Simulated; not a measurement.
# ZnCa2N2, PBE: a self-consistent calculation at fixed positions

Program: an electronic-structure code (development build), plane waves with its own PAW datasets. The cell is strained, with displaced atoms. It was generated, and needn't be a real material.

## Input

Lengths are in Å, energies in eV and positions fractional. Keys for the starting density, mixing and convergence are left out.

```yaml
crystal:
  lattice:
    - [-0.018987, 3.506954, -0.005101]
    - [3.509971, -0.018987, 0.008239]
    - [1.73094, 1.752992, -6.234467]
  atoms:
    - { symbol: Zn, position: [0.989994, 0.985094, 0.01502] }
    - { symbol: Ca, position: [0.317305, 0.33866, 0.319096] }
    - { symbol: Ca, position: [0.654964, 0.682544, 0.654463] }
    - { symbol: "N", position: [0.131011, 0.182436, 0.712218] }
    - { symbol: "N", position: [0.858243, 0.871179, 0.288273] }
kpoints:
  mp_grid: { grid: [5, 5, 3], shift: [0.0, 0.0, 0.0] }
magnetization:
  spin_polarized: false
scf:
  occupations: { method: fermi_dirac, width: 0.0407 }
  lower_state_search: "off"
hamiltonian:
  pseudopotentials: { kind: paw }
  xc: pbe
basis:
  ecutwfc: 420
```

## Result

- Free energy: -7723.8322 eV per cell, -1544.7664 eV per atom (its zero depends on the PAW datasets)
- Energy extrapolated to zero smearing: -7723.8322 eV per cell
- Valence electrons: 42
- k-points at the start of the run: 38
- Spin: not polarised

Electrons near each atom are the smooth valence density's integral over a sphere (radii in Å: Zn 1.40, Ca 1.40, N 1.02). The spheres may overlap, only waves up to 11 Å⁻¹ are summed, and the values aren't ionic charges.

| Atom | Electrons |
|---|---|
| Zn 1 | 12.21 |
| Ca 2 | 8.68 |
| Ca 3 | 8.69 |
| N 4 | 4.79 |
| N 5 | 4.98 |

Long-wave Fourier components of the smooth valence density, as the integral over the cell of the density times exp(-iG·r), in electrons:

| h k l | d, Å | Re | Im |
|---|---|---|---|
| 0 0 1 | 6.236 | 0.14 | -1.66 |
| 0 1 0 | 3.383 | 7.35 | 0.52 |
| 1 0 1 | 3.378 | 7.10 | -1.25 |
| 0 1 1 | 3.374 | 7.46 | -1.03 |
| 1 0 0 | 3.373 | 7.96 | 0.23 |
| 0 0 2 | 3.118 | -4.22 | -2.57 |
| 0 1 -1 | 2.688 | 12.0 | 0.94 |
| 1 0 2 | 2.684 | 11.9 | 1.40 |
| 1 0 -1 | 2.677 | 12.4 | 1.09 |
| 0 1 2 | 2.676 | 12.6 | 1.20 |
| 1 -1 0 | 2.494 | 22.5 | 2.36 |
| 1 1 1 | 2.467 | 22.3 | 0.64 |
| 1 -1 1 | 2.320 | 0.81 | -2.37 |
| 1 -1 -1 | 2.312 | 2.23 | 0.07 |

This state isn't known to be the ground state.
